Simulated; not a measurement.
# W2Rh6, PBE: a self-consistent calculation at fixed positions

Program: an electronic-structure code (development build), plane waves with its own PAW datasets. The cell matches entry 1523678 of the Crystallography Open Database, at 1.008 times its volume per atom.

## Input

Lengths are in Å, energies in eV and positions fractional. Keys for the starting density, mixing and convergence are left out.

```yaml
crystal:
  lattice:
    - [5.466722, 0.0, 0.0]
    - [-2.733361, 4.734323, 0.0]
    - [0.0, 0.0, 4.360946]
  atoms:
    - { symbol: W, position: [0.3333, 0.6667, 0.25] }
    - { symbol: W, position: [0.6666, 0.3333, 0.75] }
    - { symbol: Rh, position: [0.833, 0.666, 0.25] }
    - { symbol: Rh, position: [0.167, 0.833, 0.75] }
    - { symbol: Rh, position: [0.334, 0.167, 0.25] }
    - { symbol: Rh, position: [0.167, 0.334, 0.75] }
    - { symbol: Rh, position: [0.833, 0.167, 0.25] }
    - { symbol: Rh, position: [0.666, 0.833, 0.75] }
kpoints:
  mp_grid: { grid: [4, 4, 4], shift: [0.0, 0.0, 0.5] }
magnetization:
  spin_polarized: false
scf:
  occupations: { method: fermi_dirac }
  lower_state_search: "off"
hamiltonian:
  pseudopotentials: { kind: paw }
  xc: pbe
basis:
  ecutwfc: 420
```

## Result

- Free energy: -59189.3254 eV per cell, -7398.6657 eV per atom (its zero depends on the PAW datasets)
- Energy extrapolated to zero smearing: -59189.2346 eV per cell
- Valence electrons: 130
- k-points at the start of the run: 14
- Spin: not polarised

Electrons near each atom are the smooth valence density's integral over a sphere (radii in Å: W 1.40, Rh 1.40). The spheres may overlap, only waves up to 11 Å⁻¹ are summed, and the values aren't ionic charges.

| Atom | Electrons |
|---|---|
| W 1 | 12.50 |
| W 2 | 12.50 |
| Rh 3 | 16.56 |
| Rh 4 | 16.56 |
| Rh 5 | 16.56 |
| Rh 6 | 16.56 |
| Rh 7 | 16.56 |
| Rh 8 | 16.56 |

Long-wave Fourier components of the smooth valence density, as its integral over the cell times exp(-iG·r), in electrons:

| h k l | d, Å | Re | Im |
|---|---|---|---|
| 0 1 0 | 4.734 | 3.20 | 0.00 |
| 1 0 0 | 4.734 | 3.19 | 0.00 |
| 1 -1 0 | 4.734 | 3.19 | 0.00 |
| 0 1 1 | 3.208 | -6.10 | 0.00 |
| 0 1 -1 | 3.208 | 6.10 | 0.00 |
| 1 0 1 | 3.208 | 6.10 | 0.00 |
| 1 0 -1 | 3.208 | -6.10 | 0.00 |
| 1 -1 1 | 3.208 | -6.10 | 0.00 |
| 1 -1 -1 | 3.208 | 6.10 | 0.00 |
| 1 1 0 | 2.733 | -6.64 | 0.00 |
| 1 -2 0 | 2.733 | -6.64 | 0.00 |
| 2 -1 0 | 2.733 | -6.64 | 0.01 |
| 0 2 0 | 2.367 | -30.4 | 0.00 |
| 2 0 0 | 2.367 | -30.3 | 0.00 |

This state isn't known to be the ground state.
